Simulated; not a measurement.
# B6Na2Ba8N11, r2SCAN: a self-consistent calculation at fixed positions

Program: an electronic-structure code (development build), plane waves with its own PAW datasets. The cell is a crystal's, with a point defect. It was generated, and needn't be a real material.

## Input

Lengths are in Å, energies in eV and positions fractional. Keys for the starting density, mixing and convergence are left out.

```yaml
crystal:
  lattice:
    - [-0.326844, 7.968664, 7.945081]
    - [3.835751, -3.80646, 3.631246]
    - [3.949351, 3.699837, -3.851468]
  atoms:
    - { symbol: B, position: [0.000679, 0.501835, 0.499435] }
    - { symbol: B, position: [0.500312, 0.997226, 0.993057] }
    - { symbol: B, position: [0.250164, 0.748594, 0.235163] }
    - { symbol: B, position: [0.754629, 0.25496, 0.770663] }
    - { symbol: B, position: [0.24955, 0.250784, 0.753234] }
    - { symbol: B, position: [0.750125, 0.75047, 0.25005] }
    - { symbol: Na, position: [0.998388, 0.992175, 0.99876] }
    - { symbol: Na, position: [0.502445, 0.496739, 0.49831] }
    - { symbol: Ba, position: [0.250384, 0.250595, 0.247529] }
    - { symbol: Ba, position: [0.756472, 0.754088, 0.740041] }
    - { symbol: Ba, position: [0.255498, 0.745969, 0.744088] }
    - { symbol: Ba, position: [0.743255, 0.239973, 0.242471] }
    - { symbol: Ba, position: [0.998637, 0.976513, 0.491137] }
    - { symbol: Ba, position: [0.505439, 0.507022, 0.007263] }
    - { symbol: Ba, position: [0.997614, 0.519766, 0.999596] }
    - { symbol: Ba, position: [0.5029, 0.004137, 0.507012] }
    - { symbol: "N", position: [0.001641, 0.326567, 0.32426] }
    - { symbol: "N", position: [0.499362, 0.821618, 0.824857] }
    - { symbol: "N", position: [0.171372, 0.831846, 0.161044] }
    - { symbol: "N", position: [0.668768, 0.332571, 0.66778] }
    - { symbol: "N", position: [0.002427, 0.657748, 0.660566] }
    - { symbol: "N", position: [0.339759, 0.663843, 0.340188] }
    - { symbol: "N", position: [0.837099, 0.152323, 0.834308] }
    - { symbol: "N", position: [0.169547, 0.170894, 0.835373] }
    - { symbol: "N", position: [0.661392, 0.662686, 0.33466] }
    - { symbol: "N", position: [0.336865, 0.330829, 0.66155] }
    - { symbol: "N", position: [0.836763, 0.836557, 0.15026] }
kpoints:
  mp_grid: { grid: [2, 3, 3], shift: [0.0, 0.0, 0.5] }
magnetization:
  spin_polarized: false
scf:
  occupations: { method: fermi_dirac, width: 0.0716 }
  lower_state_search: "off"
hamiltonian:
  pseudopotentials: { kind: paw }
  xc: r2scan
total_charge: 2
basis:
  ecutwfc: 500
```

## Result

- Free energy: -55909.9488 eV per cell, -2070.7388 eV per atom (its zero depends on the PAW datasets)
- Energy extrapolated to zero smearing: -55909.8876 eV per cell
- Valence electrons: 169
- k-points at the start of the run: 10
- Spin: not polarised

Electrons near each atom are the smooth valence density's integral over a sphere (radii in Å: B 1.15, Na 1.40, Ba 1.40, N 1.02). The spheres may overlap, only waves up to 11 Å⁻¹ are summed, and the values aren't ionic charges.

| Atom | Electrons |
|---|---|
| B 1 | 4.74 |
| B 2 | 3.37 |
| B 3 | 4.60 |
| B 4 | 4.51 |
| B 5 | 4.79 |
| B 6 | 4.21 |
| Na 7 | 8.37 |
| Na 8 | 8.35 |
| Ba 9 | 7.38 |
| Ba 10 | 7.41 |
| Ba 11 | 7.38 |
| Ba 12 | 7.36 |
| Ba 13 | 7.38 |
| Ba 14 | 7.39 |
| Ba 15 | 7.40 |
| Ba 16 | 7.39 |
| N 17 | 5.01 |
| N 18 | 5.06 |
| N 19 | 5.25 |
| N 20 | 5.05 |
| N 21 | 5.25 |
| N 22 | 4.99 |
| N 23 | 5.15 |
| N 24 | 5.19 |
| N 25 | 5.09 |
| N 26 | 5.08 |
| N 27 | 5.05 |

Long-wave Fourier components of the smooth valence density, as its integral over the cell times exp(-iG·r), in electrons:

| h k l | d, Å | Re | Im |
|---|---|---|---|
| 1 0 0 | 11.238 | 4.38 | 0.60 |
| 0 0 1 | 6.332 | -1.75 | 4.08 |
| 0 1 0 | 6.206 | -2.13 | 6.45 |
| 1 0 -1 | 5.627 | 15.0 | 4.44 |
| 2 0 0 | 5.619 | 7.53 | 0.56 |
| 1 -1 0 | 5.549 | 14.5 | 2.92 |
| 1 0 1 | 5.413 | 14.5 | -3.28 |
| 1 1 0 | 5.323 | 14.1 | -1.07 |
| 0 1 -1 | 5.298 | 8.30 | -0.30 |
| 1 -1 1 | 4.800 | 4.18 | -0.68 |
| 1 1 -1 | 4.785 | 5.34 | 0.99 |
| 2 0 -1 | 4.301 | -1.29 | -2.45 |
| 2 -1 0 | 4.271 | -1.74 | -4.62 |
| 2 0 1 | 4.111 | -4.38 | 3.20 |

This state isn't known to be the ground state.
